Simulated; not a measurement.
# Er2Mo4, PBE: a self-consistent calculation at fixed positions

Program: an electronic-structure code (development build), plane waves with its own PAW datasets. The cell is a known structure type with other elements put in, then strained and with its atoms displaced. It was generated, and needn't be a real material.

## Input

Lengths are in Å, energies in eV and positions fractional. Keys for the starting density, mixing and convergence are left out.

```yaml
crystal:
  lattice:
    - [-0.037822, 3.779382, 3.840448]
    - [3.759148, -0.045798, 3.848423]
    - [3.769211, 3.797422, -0.055862]
  atoms:
    - { symbol: Er, position: [0.975051, 0.009489, 0.007457] }
    - { symbol: Er, position: [0.267693, 0.232735, 0.268713] }
    - { symbol: Mo, position: [0.625664, 0.632434, 0.647505] }
    - { symbol: Mo, position: [0.129038, 0.607701, 0.611558] }
    - { symbol: Mo, position: [0.611973, 0.625954, 0.119522] }
    - { symbol: Mo, position: [0.632707, 0.132794, 0.629511] }
kpoints:
  mp_grid: { grid: [4, 4, 4], shift: [0.0, 0.5, 0.5] }
magnetization:
  spin_polarized: false
scf:
  occupations: { method: fermi_dirac, width: 0.0865 }
  lower_state_search: "off"
hamiltonian:
  pseudopotentials: { kind: paw }
  xc: pbe
basis:
  ecutwfc: 420
```

## Result

- Free energy: -43994.0683 eV per cell, -7332.3447 eV per atom (its zero depends on the PAW datasets)
- Energy extrapolated to zero smearing: -43993.5869 eV per cell
- Valence electrons: 100
- k-points at the start of the run: 32
- Spin: not polarised

Electrons near each atom are the smooth valence density's integral over a sphere (radii in Å: Er 1.40, Mo 1.40). The spheres may overlap, only waves up to 11 Å⁻¹ are summed, and the values aren't ionic charges.

| Atom | Electrons |
|---|---|
| Er 1 | 20.19 |
| Er 2 | 20.19 |
| Mo 3 | 12.96 |
| Mo 4 | 12.88 |
| Mo 5 | 12.90 |
| Mo 6 | 12.87 |

Long-wave Fourier components of the smooth valence density, as its integral over the cell times exp(-iG·r), in electrons:

| h k l | d, Å | Re | Im |
|---|---|---|---|
| 0 0 1 | 4.444 | 1.79 | -2.83 |
| 0 1 0 | 4.429 | 4.07 | -4.71 |
| 1 0 0 | 4.418 | 0.35 | -0.48 |
| 1 1 1 | 4.359 | 7.66 | 1.22 |
| 1 1 0 | 3.872 | 0.30 | 1.64 |
| 1 0 1 | 3.811 | -3.50 | 5.66 |
| 0 1 1 | 3.783 | 0.41 | -1.30 |
| 0 1 -1 | 2.739 | 26.9 | 4.16 |
| 1 0 -1 | 2.723 | 26.9 | 4.09 |
| 1 -1 0 | 2.695 | 26.4 | 1.73 |
| 2 1 1 | 2.694 | 26.3 | 0.24 |
| 1 2 1 | 2.689 | 26.9 | 5.12 |
| 1 1 2 | 2.675 | 26.6 | -1.18 |
| 1 1 -1 | 2.344 | 20.8 | -18.6 |

This state isn't known to be the ground state.
